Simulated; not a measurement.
# Mn2I, PBE: a self-consistent calculation at fixed positions

Program: an electronic-structure code (development build), plane waves with its own PAW datasets. The cell is a known structure type with other elements put in, at an estimated volume. It was generated, and needn't be a real material.

## Input

Lengths are in Å, energies in eV and positions fractional. Keys for the starting density, mixing and convergence are left out.

```yaml
crystal:
  lattice:
    - [0.0, 3.143163, 0.0]
    - [3.143163, 0.0, 0.0]
    - [1.571582, 1.571582, -7.361474]
  atoms:
    - { symbol: Mn, position: [0.324, 0.324, 0.352] }
    - { symbol: Mn, position: [0.676, 0.676, 0.648] }
    - { symbol: I, position: [0.0, 0.0, 0.0] }
kpoints:
  mp_grid: { grid: [6, 6, 3], shift: [0.5, 0.5, 0.5] }
magnetization:
  spin_polarized: false
scf:
  occupations: { method: cold, width: 0.0427 }
  lower_state_search: "off"
hamiltonian:
  pseudopotentials: { kind: paw }
  xc: pbe
basis:
  ecutwfc: 420
```

## Result

- Free energy: -15303.4488 eV per cell, -5101.1496 eV per atom (its zero depends on the PAW datasets)
- Energy extrapolated to zero smearing: -15303.4490 eV per cell
- Valence electrons: 47
- k-points at the start of the run: 33
- Spin: not polarised

Electrons near each atom are the smooth valence density's integral over a sphere (radii in Å: Mn 1.40, I 1.40). The spheres may overlap, only waves up to 11 Å⁻¹ are summed, and the values aren't ionic charges.

| Atom | Electrons |
|---|---|
| Mn 1 | 13.81 |
| Mn 2 | 13.81 |
| I 3 | 15.00 |

Long-wave Fourier components of the smooth valence density, as its integral over the cell times exp(-iG·r), in electrons:

| h k l | d, Å | Re | Im |
|---|---|---|---|
| 0 0 1 | 7.362 | -1.43 | 0.00 |
| 0 0 2 | 3.681 | 5.34 | 0.00 |
| 0 1 0 | 3.074 | 0.94 | 0.00 |
| 0 1 1 | 3.074 | 0.94 | 0.00 |
| 1 0 0 | 3.074 | 0.94 | 0.00 |
| 1 0 1 | 3.074 | 0.94 | 0.00 |
| 0 1 2 | 2.647 | 27.6 | 0.00 |
| 0 1 -1 | 2.647 | 27.6 | 0.00 |
| 1 0 2 | 2.647 | 27.6 | 0.00 |
| 1 0 -1 | 2.647 | 27.6 | 0.00 |
| 0 0 3 | 2.454 | 25.2 | 0.00 |
| 1 1 1 | 2.223 | 24.0 | 0.00 |
| 1 -1 0 | 2.223 | 24.0 | 0.00 |
| 0 1 3 | 2.149 | -4.68 | 0.00 |

This state isn't known to be the ground state.
